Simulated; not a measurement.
# Pb2Ti2O6, PBE: a self-consistent calculation at fixed positions

Program: an electronic-structure code (development build), plane waves with its own PAW datasets. The cell matches entry 2107522 of the Crystallography Open Database, at 1.046 times its volume per atom.

## Input

Lengths are in Å, energies in eV and positions fractional. Keys for the starting density, mixing and convergence are left out.

```yaml
crystal:
  lattice:
    - [3.96365905, 0.0, 4.20365315]
    - [0.0, 3.96365905, 0.0]
    - [3.96365905, 0.0, -4.20365315]
  atoms:
    - { symbol: Pb, position: [0.0, 0.0, 0.0] }
    - { symbol: Pb, position: [0.5, 0.0, 0.5] }
    - { symbol: Ti, position: [0.0184, 0.5, 0.4816] }
    - { symbol: Ti, position: [0.5184, 0.5, 0.9816] }
    - { symbol: O, position: [0.305, 0.5, 0.195] }
    - { symbol: O, position: [0.805, 0.5, 0.695] }
    - { symbol: O, position: [0.0545, 0.0, 0.4455] }
    - { symbol: O, position: [0.5545, 0.0, 0.9455] }
    - { symbol: O, position: [0.3045, 0.5, 0.6955] }
    - { symbol: O, position: [0.8045, 0.5, 0.1955] }
kpoints:
  mp_grid: { grid: [3, 5, 3], shift: [0.0, 0.5, 0.0] }
magnetization:
  spin_polarized: false
scf:
  occupations: { method: fermi_dirac, width: 0.0185 }
hamiltonian:
  pseudopotentials: { kind: paw }
  xc: pbe
basis:
  ecutwfc: 420
```

## Result

- Free energy: -32224.9327 eV per cell, -3222.4933 eV per atom (its zero depends on the PAW datasets)
- Energy extrapolated to zero smearing: -32224.9327 eV per cell
- Valence electrons: 88
- k-points at the start of the run: 12
- Spin: not polarised

Electrons near each atom are the smooth valence density's integral over a sphere (radii in Å: Pb 1.40, Ti 1.40, O 0.95). The spheres may overlap, only waves up to 11 Å⁻¹ are summed, and the values aren't ionic charges.

| Atom | Electrons |
|---|---|
| Pb 1 | 11.79 |
| Pb 2 | 11.79 |
| Ti 3 | 11.81 |
| Ti 4 | 11.81 |
| O 5 | 5.67 |
| O 6 | 5.67 |
| O 7 | 5.67 |
| O 8 | 5.67 |
| O 9 | 5.68 |
| O 10 | 5.68 |

Long-wave Fourier components of the smooth valence density, as its integral over the cell times exp(-iG·r), in electrons:

| h k l | d, Å | Re | Im |
|---|---|---|---|
| 1 0 -1 | 4.204 | -5.98 | 10.5 |
| 0 1 0 | 3.964 | -8.69 | 0.00 |
| 1 0 1 | 3.964 | -8.68 | 0.00 |
| 0 0 2 | 2.884 | 21.1 | -2.41 |
| 1 1 -1 | 2.884 | 21.1 | 2.41 |
| 1 -1 -1 | 2.884 | 21.1 | 2.41 |
| 2 0 0 | 2.884 | 21.1 | 2.41 |
| 1 1 1 | 2.803 | 18.8 | 0.00 |
| 1 -1 1 | 2.803 | 18.8 | 0.00 |
| 0 1 2 | 2.332 | 16.8 | 11.4 |
| 0 1 -2 | 2.332 | 16.8 | -11.4 |
| 2 1 0 | 2.332 | 16.8 | -11.4 |
| 2 -1 0 | 2.332 | 16.8 | -11.4 |
| 2 0 -2 | 2.102 | 22.2 | -23.6 |

This state isn't known to be the ground state.
